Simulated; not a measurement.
# Ag8In4La4, PBE: a self-consistent calculation at fixed positions

Program: an electronic-structure code (development build), plane waves with its own PAW datasets. The cell is strained, with displaced atoms. It was generated, and needn't be a real material.

## Input

Lengths are in Å, energies in eV and positions fractional. Keys for the starting density, mixing and convergence are left out.

```yaml
crystal:
  lattice:
    - [-3.462244, 0.049235, 3.530883]
    - [3.704279, -7.338845, 3.674448]
    - [3.479234, 7.212271, 3.646344]
  atoms:
    - { symbol: Ag, position: [0.981883, 0.12438, 0.386875] }
    - { symbol: Ag, position: [0.034058, 0.609702, 0.902577] }
    - { symbol: Ag, position: [0.480481, 0.152634, 0.889366] }
    - { symbol: Ag, position: [0.524494, 0.613496, 0.378885] }
    - { symbol: Ag, position: [0.011689, 0.37631, 0.118055] }
    - { symbol: Ag, position: [0.98498, 0.868202, 0.612313] }
    - { symbol: Ag, position: [0.498427, 0.379344, 0.629727] }
    - { symbol: Ag, position: [0.49207, 0.871159, 0.146364] }
    - { symbol: In, position: [0.007633, 0.0346, 0.998305] }
    - { symbol: In, position: [0.010806, 0.512748, 0.482683] }
    - { symbol: In, position: [0.481137, 0.998974, 0.50199] }
    - { symbol: In, position: [0.515852, 0.495665, 0.015208] }
    - { symbol: La, position: [0.99989, 0.258172, 0.728693] }
    - { symbol: La, position: [0.989283, 0.749754, 0.25889] }
    - { symbol: La, position: [0.471075, 0.235699, 0.247968] }
    - { symbol: La, position: [0.515955, 0.754887, 0.747522] }
kpoints:
  mp_grid: { grid: [4, 2, 2], shift: [0.0, 0.5, 0.5] }
magnetization:
  spin_polarized: false
scf:
  occupations: { method: fermi_dirac }
  lower_state_search: "off"
hamiltonian:
  pseudopotentials: { kind: paw }
  xc: pbe
basis:
  ecutwfc: 420
```

## Result

- Free energy: -108121.0386 eV per cell, -6757.5649 eV per atom (its zero depends on the PAW datasets)
- Energy extrapolated to zero smearing: -108120.9284 eV per cell
- Valence electrons: 248
- k-points at the start of the run: 8
- Spin: not polarised

Electrons near each atom are the smooth valence density's integral over a sphere (radii in Å: Ag 1.40, In 1.40, La 1.40). The spheres may overlap, only waves up to 11 Å⁻¹ are summed, and the values aren't ionic charges.

| Atom | Electrons |
|---|---|
| Ag 1 | 18.14 |
| Ag 2 | 18.08 |
| Ag 3 | 18.12 |
| Ag 4 | 18.14 |
| Ag 5 | 18.12 |
| Ag 6 | 18.13 |
| Ag 7 | 18.10 |
| Ag 8 | 18.09 |
| In 9 | 11.44 |
| In 10 | 11.47 |
| In 11 | 11.47 |
| In 12 | 11.47 |
| La 13 | 8.30 |
| La 14 | 8.31 |
| La 15 | 8.27 |
| La 16 | 8.21 |

Long-wave Fourier components of the smooth valence density, as the integral over the cell of the density times exp(-iG·r), in electrons:

| h k l | d, Å | Re | Im |
|---|---|---|---|
| 0 1 0 | 8.480 | -5.28 | -4.73 |
| 0 0 1 | 8.283 | -1.79 | -6.21 |
| 0 1 -1 | 7.273 | -10.5 | -5.78 |
| 0 1 1 | 5.126 | -0.65 | -7.89 |
| 1 0 0 | 4.944 | 0.01 | -3.22 |
| 0 2 -1 | 4.426 | 0.78 | 0.22 |
| 0 1 -2 | 4.341 | -5.00 | -1.32 |
| 1 0 1 | 4.297 | 2.09 | -7.47 |
| 1 1 0 | 4.279 | -2.77 | 0.42 |
| 1 -1 0 | 4.262 | 4.10 | 0.11 |
| 0 2 0 | 4.240 | 11.5 | -3.81 |
| 1 0 -1 | 4.195 | -2.50 | -6.88 |
| 0 0 2 | 4.142 | 23.0 | -1.64 |
| 1 -1 1 | 4.127 | 5.84 | 2.48 |

This state isn't known to be the ground state.
